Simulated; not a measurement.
# C2NSiH7, PBE: a self-consistent calculation at fixed positions

Program: an electronic-structure code (development build), plane waves with its own PAW datasets. The system is an isolated atom, molecule or cluster in a periodic box.

## Input

Lengths are in Å, energies in eV and positions fractional. Keys for the starting density, mixing and convergence are left out.

```yaml
crystal:
  lattice:
    - [13.720951, 0.0, 0.0]
    - [0.0, 15.375182, 0.0]
    - [0.0, 0.0, 13.253045]
  atoms:
    - { symbol: C, position: [0.505551946, 0.451585513, 0.445739104] }
    - { symbol: C, position: [0.557104777, 0.396864, 0.527370827] }
    - { symbol: "N", position: [0.431514152, 0.506753623, 0.494002385] }
    - { symbol: Si, position: [0.466065136, 0.59445337, 0.54841967] }
    - { symbol: H, position: [0.465790687, 0.403392824, 0.404545921] }
    - { symbol: H, position: [0.560798651, 0.485398179, 0.407229188] }
    - { symbol: H, position: [0.609249724, 0.362201818, 0.49019431] }
    - { symbol: H, position: [0.501827285, 0.348709066, 0.552093083] }
    - { symbol: H, position: [0.584471692, 0.43292952, 0.595454079] }
    - { symbol: H, position: [0.567379139, 0.615063655, 0.559456876] }
    - { symbol: H, position: [0.390750276, 0.651290934, 0.592172373] }
kpoints:
  mp_grid: { grid: [1, 1, 1], shift: [0.0, 0.0, 0.0] }
magnetization:
  spin_polarized: false
scf:
  occupations: { method: fermi_dirac }
  lower_state_search: "off"
hamiltonian:
  pseudopotentials: { kind: paw }
  xc: pbe
basis:
  ecutwfc: 420
```

## Result

- Free energy: -1631.8001 eV per cell, -148.3455 eV per atom (its zero depends on the PAW datasets)
- Energy extrapolated to zero smearing: -1631.8001 eV per cell
- Valence electrons: 24
- k-points at the start of the run: 1
- Spin: not polarised

Electrons near each atom are the smooth valence density's integral over a sphere (radii in Å: C 1.06, N 1.02, Si 1.40, H 0.66). The spheres may overlap, only waves up to 11 Å⁻¹ are summed, and the values aren't ionic charges.

| Atom | Electrons |
|---|---|
| C 1 | 4.75 |
| C 2 | 4.64 |
| N 3 | 5.14 |
| Si 4 | 4.53 |
| H 5 | 0.91 |
| H 6 | 0.94 |
| H 7 | 0.97 |
| H 8 | 0.86 |
| H 9 | 0.83 |
| H 10 | 0.75 |
| H 11 | 0.72 |

Long-wave Fourier components of the smooth valence density, as its integral over the cell times exp(-iG·r), in electrons:

| h k l | d, Å | Re | Im |
|---|---|---|---|
| 0 1 0 | 15.375 | -20.2 | -2.44 |
| 1 0 0 | 13.721 | -21.7 | -0.40 |
| 0 0 1 | 13.253 | -22.0 | 0.87 |
| 1 1 0 | 10.237 | 20.5 | 2.97 |
| 1 -1 0 | 10.237 | 16.2 | -1.75 |
| 0 1 1 | 10.038 | 17.5 | 2.18 |
| 0 1 -1 | 10.038 | 19.7 | 2.58 |
| 1 0 1 | 9.532 | 19.9 | -0.22 |
| 1 0 -1 | 9.532 | 20.0 | 1.00 |
| 1 1 1 | 8.102 | -17.8 | -2.35 |
| 1 1 -1 | 8.102 | -19.9 | -3.48 |
| 1 -1 1 | 8.102 | -15.8 | 1.15 |
| 1 -1 -1 | 8.102 | -14.0 | 2.13 |
| 0 2 0 | 7.688 | 11.3 | 4.05 |

This state isn't known to be the ground state.
